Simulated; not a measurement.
# P4W2, a composed functional: a self-consistent calculation at fixed positions

Program: an electronic-structure code (development build), plane waves with its own PAW datasets. The cell is strained, with displaced atoms. It was generated, and needn't be a real material.

## Input

Lengths are in Å, energies in eV and positions fractional. Keys for the starting density, mixing and convergence are left out.

```yaml
crystal:
  lattice:
    - [3.217239, 0.031075, -0.030878]
    - [1.553831, -5.518085, 0.034355]
    - [0.048521, 0.04438, -4.932458]
  atoms:
    - { symbol: P, position: [0.430168, 0.119718, 0.85922] }
    - { symbol: P, position: [0.54267, 0.868018, 0.317192] }
    - { symbol: P, position: [0.355066, 0.366943, 0.220097] }
    - { symbol: P, position: [0.82542, 0.577228, 0.703215] }
    - { symbol: W, position: [0.03335, 0.859951, 0.942416] }
    - { symbol: W, position: [0.798215, 0.179445, 0.50272] }
kpoints:
  mp_grid: { grid: [6, 3, 4], shift: [0.5, 0.0, 0.5] }
magnetization:
  spin_polarized: false
scf:
  occupations: { method: cold, width: 0.0169 }
  lower_state_search: "off"
hamiltonian:
  pseudopotentials: { kind: paw }
  xc: { exchange: { b88: 0.48, rpbe: 0.52 }, correlation: pbe }
basis:
  ecutwfc: 420
```

## Result

- Free energy: -23851.0268 eV per cell, -3975.1711 eV per atom (its zero depends on the PAW datasets)
- Energy extrapolated to zero smearing: -23851.0267 eV per cell
- Valence electrons: 48
- k-points at the start of the run: 36
- Spin: not polarised

Electrons near each atom are the smooth valence density's integral over a sphere (radii in Å: P 1.39, W 1.40). The spheres may overlap, only waves up to 11 Å⁻¹ are summed, and the values aren't ionic charges.

| Atom | Electrons |
|---|---|
| P 1 | 5.97 |
| P 2 | 5.01 |
| P 3 | 5.09 |
| P 4 | 4.76 |
| W 5 | 13.21 |
| W 6 | 13.23 |

Long-wave Fourier components of the smooth valence density, as its integral over the cell times exp(-iG·r), in electrons:

| h k l | d, Å | Re | Im |
|---|---|---|---|
| 0 1 0 | 5.532 | 11.6 | -2.34 |
| 0 0 1 | 4.931 | -0.30 | 3.47 |
| 0 1 -1 | 3.714 | 4.64 | 10.5 |
| 0 1 1 | 3.649 | 0.06 | 13.5 |
| 1 0 0 | 3.105 | 5.86 | 5.80 |
| 1 1 0 | 3.073 | 8.31 | 6.33 |
| 0 2 0 | 2.766 | -4.83 | 1.60 |
| 1 0 1 | 2.655 | 2.47 | -4.50 |
| 1 1 1 | 2.624 | -2.20 | 4.75 |
| 1 0 -1 | 2.600 | 4.27 | -11.8 |
| 1 1 -1 | 2.592 | -1.26 | 2.51 |
| 0 0 2 | 2.466 | 7.23 | 4.52 |
| 1 -1 0 | 2.447 | -1.44 | -2.25 |
| 0 2 -1 | 2.431 | 0.96 | 8.33 |

This state isn't known to be the ground state.
